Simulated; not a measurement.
# Bi2O4IEr, a composed functional: a self-consistent calculation at fixed positions

Program: an electronic-structure code (development build), plane waves with its own PAW datasets. The cell is a known structure type with other elements put in, then strained and with its atoms displaced. It was generated, and needn't be a real material.

## Input

Lengths are in Å, energies in eV and positions fractional. Keys for the starting density, mixing and convergence are left out.

```yaml
crystal:
  lattice:
    - [3.789997, -0.071121, 0.014155]
    - [-0.071121, 3.922312, 0.027671]
    - [0.033526, 0.06554, 9.773891]
  atoms:
    - { symbol: Bi, position: [0.441294, 0.547083, 0.769288] }
    - { symbol: Bi, position: [0.507324, 0.527627, 0.288118] }
    - { symbol: O, position: [0.516801, 0.978417, 0.847167] }
    - { symbol: O, position: [0.98426, 0.51713, 0.859222] }
    - { symbol: O, position: [0.58878, 0.00798, 0.168589] }
    - { symbol: O, position: [0.048382, 0.545884, 0.131036] }
    - { symbol: I, position: [0.998996, 0.023664, 0.517734] }
    - { symbol: Er, position: [0.973095, 0.055168, 0.008414] }
kpoints:
  mp_grid: { grid: [5, 5, 2], shift: [0.5, 0.5, 0.0] }
magnetization:
  spin_polarized: false
scf:
  occupations: { method: fermi_dirac }
  lower_state_search: "off"
hamiltonian:
  pseudopotentials: { kind: paw }
  xc: { exchange: pbe, correlation: pbe }
basis:
  ecutwfc: 420
```

## Result

- Free energy: -46663.3196 eV per cell, -5832.9150 eV per atom (its zero depends on the PAW datasets)
- Energy extrapolated to zero smearing: -46663.0103 eV per cell
- Valence electrons: 93
- k-points at the start of the run: 26
- Spin: not polarised

Electrons near each atom are the smooth valence density's integral over a sphere (radii in Å: Bi 1.40, O 0.95, I 1.40, Er 1.40). The spheres may overlap, only waves up to 11 Å⁻¹ are summed, and the values aren't ionic charges.

| Atom | Electrons |
|---|---|
| Bi 1 | 13.34 |
| Bi 2 | 12.60 |
| O 3 | 5.82 |
| O 4 | 5.81 |
| O 5 | 5.66 |
| O 6 | 5.61 |
| I 7 | 15.12 |
| Er 8 | 20.07 |

Long-wave Fourier components of the smooth valence density, as its integral over the cell times exp(-iG·r), in electrons:

| h k l | d, Å | Re | Im |
|---|---|---|---|
| 0 0 1 | 9.773 | 17.2 | 0.92 |
| 0 0 2 | 4.886 | 4.33 | 3.21 |
| 0 1 0 | 3.920 | 9.01 | -0.53 |
| 1 0 0 | 3.788 | 10.3 | 2.06 |
| 0 1 1 | 3.656 | 2.39 | -2.36 |
| 0 1 -1 | 3.621 | 5.08 | -2.07 |
| 1 0 1 | 3.541 | 11.2 | 3.74 |
| 1 0 -1 | 3.523 | 2.82 | 2.22 |
| 0 0 3 | 3.258 | -9.86 | 0.15 |
| 0 1 2 | 3.079 | 33.6 | -19.0 |
| 0 1 -2 | 3.037 | 37.2 | -1.32 |
| 1 0 2 | 3.005 | 41.1 | -6.41 |
| 1 0 -2 | 2.983 | 39.8 | 13.3 |
| 1 -1 0 | 2.776 | 17.7 | 15.9 |

This state isn't known to be the ground state.
